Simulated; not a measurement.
# P2S6NbRb, r2SCAN: a self-consistent calculation at fixed positions

Program: an electronic-structure code (development build), plane waves with its own PAW datasets. The cell is a crystal's, with a point defect. It was generated, and needn't be a real material.

## Input

Lengths are in Å, energies in eV and positions fractional. Keys for the starting density, mixing and convergence are left out.

```yaml
crystal:
  lattice:
    - [4.329034, 4.832767, 0.029274]
    - [4.296264, -4.803153, -0.014329]
    - [0.947348, -0.027221, -6.698316]
  atoms:
    - { symbol: P, position: [0.946362, 0.64422, 0.584987] }
    - { symbol: P, position: [0.338408, 0.050518, 0.411328] }
    - { symbol: S, position: [0.355575, 0.313493, 0.229437] }
    - { symbol: S, position: [0.856554, 0.534826, 0.343892] }
    - { symbol: S, position: [0.475337, 0.147035, 0.66333] }
    - { symbol: S, position: [0.184332, 0.551015, 0.71671] }
    - { symbol: S, position: [0.449615, 0.810242, 0.275586] }
    - { symbol: S, position: [0.007934, 0.992412, 0.501283] }
    - { symbol: Nb, position: [0.491672, 0.501425, 0.497752] }
    - { symbol: Rb, position: [0.888537, 0.090855, 0.998114] }
kpoints:
  mp_grid: { grid: [3, 3, 3], shift: [0.5, 0.5, 0.0] }
magnetization:
  spin_polarized: false
scf:
  occupations: { method: fermi_dirac }
  lower_state_search: "off"
hamiltonian:
  pseudopotentials: { kind: paw }
  xc: r2scan
basis:
  ecutwfc: 500
```

## Result

- Free energy: -14800.4629 eV per cell, -1480.0463 eV per atom (its zero depends on the PAW datasets)
- Energy extrapolated to zero smearing: -14800.4159 eV per cell
- Valence electrons: 68
- k-points at the start of the run: 14
- Spin: not polarised

Electrons near each atom are the smooth valence density's integral over a sphere (radii in Å: P 1.39, S 1.32, Nb 1.40, Rb 1.40). The spheres may overlap, only waves up to 11 Å⁻¹ are summed, and the values aren't ionic charges.

| Atom | Electrons |
|---|---|
| P 1 | 5.31 |
| P 2 | 5.50 |
| S 3 | 5.57 |
| S 4 | 5.62 |
| S 5 | 5.47 |
| S 6 | 5.61 |
| S 7 | 5.54 |
| S 8 | 5.41 |
| Nb 9 | 11.37 |
| Rb 10 | 7.43 |

Long-wave Fourier components of the smooth valence density, as its integral over the cell times exp(-iG·r), in electrons:

| h k l | d, Å | Re | Im |
|---|---|---|---|
| 0 0 1 | 6.700 | -22.3 | -5.05 |
| 1 0 0 | 6.418 | -6.45 | -5.12 |
| 0 1 0 | 6.367 | -5.33 | -2.97 |
| 0 1 1 | 4.889 | 12.0 | -5.75 |
| 1 0 1 | 4.879 | 10.3 | 10.4 |
| 1 -1 0 | 4.818 | 8.55 | -2.29 |
| 1 0 -1 | 4.423 | 8.68 | -0.11 |
| 0 1 -1 | 4.383 | 9.96 | -4.31 |
| 1 1 0 | 4.271 | 5.50 | 4.61 |
| 1 -1 -1 | 3.928 | -5.42 | 15.7 |
| 1 -1 1 | 3.895 | -7.09 | 7.69 |
| 1 1 1 | 3.851 | -10.0 | 2.25 |
| 1 1 -1 | 3.395 | 7.46 | -0.75 |
| 0 0 2 | 3.350 | 5.61 | -0.57 |

This state isn't known to be the ground state.
